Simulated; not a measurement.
# LaHg, PBE: a self-consistent calculation at fixed positions

Program: an electronic-structure code (development build), plane waves with its own PAW datasets. The cell is a known structure type with other elements put in, then strained and with its atoms displaced. It was generated, and needn't be a real material.

## Input

Lengths are in Å, energies in eV and positions fractional. Keys for the starting density, mixing and convergence are left out.

```yaml
crystal:
  lattice:
    - [3.872359, 0.019868, 0.017672]
    - [0.019868, 3.914606, 0.081609]
    - [0.017672, 0.081609, 3.927748]
  atoms:
    - { symbol: La, position: [0.547697, 0.492019, 0.452766] }
    - { symbol: Hg, position: [0.968375, 0.056692, 0.066649] }
kpoints:
  mp_grid: { grid: [5, 5, 5], shift: [0.5, 0.0, 0.0] }
magnetization:
  spin_polarized: false
scf:
  occupations: { method: fermi_dirac, width: 0.076 }
  lower_state_search: "off"
hamiltonian:
  pseudopotentials: { kind: paw }
  xc: pbe
basis:
  ecutwfc: 420
```

## Result

- Free energy: -20064.1741 eV per cell, -10032.0870 eV per atom (its zero depends on the PAW datasets)
- Energy extrapolated to zero smearing: -20064.1540 eV per cell
- Valence electrons: 31
- k-points at the start of the run: 63
- Spin: not polarised

Electrons near each atom are the smooth valence density's integral over a sphere (radii in Å: La 1.40, Hg 1.40). The spheres may overlap, only waves up to 11 Å⁻¹ are summed, and the values aren't ionic charges.

| Atom | Electrons |
|---|---|
| La 1 | 8.25 |
| Hg 2 | 18.71 |

Long-wave Fourier components of the smooth valence density, as its integral over the cell times exp(-iG·r), in electrons:

| h k l | d, Å | Re | Im |
|---|---|---|---|
| 0 0 1 | 3.925 | 8.20 | -7.85 |
| 0 1 0 | 3.912 | 8.29 | -5.55 |
| 1 0 0 | 3.872 | 9.18 | 4.66 |
| 0 1 1 | 2.830 | 11.8 | -7.09 |
| 1 0 1 | 2.769 | 14.7 | -2.54 |
| 1 1 0 | 2.766 | 14.7 | -2.65 |
| 1 0 -1 | 2.745 | 12.1 | 4.79 |
| 1 -1 0 | 2.738 | 12.9 | 4.91 |
| 0 1 -1 | 2.715 | 14.5 | -0.09 |
| 1 1 1 | 2.300 | 5.55 | -5.22 |
| 1 -1 -1 | 2.270 | 3.34 | 8.98 |
| 1 1 -1 | 2.224 | 6.86 | 3.42 |
| 1 -1 1 | 2.222 | 6.79 | 1.33 |
| 0 0 2 | 1.962 | 6.05 | -4.83 |

This state isn't known to be the ground state.
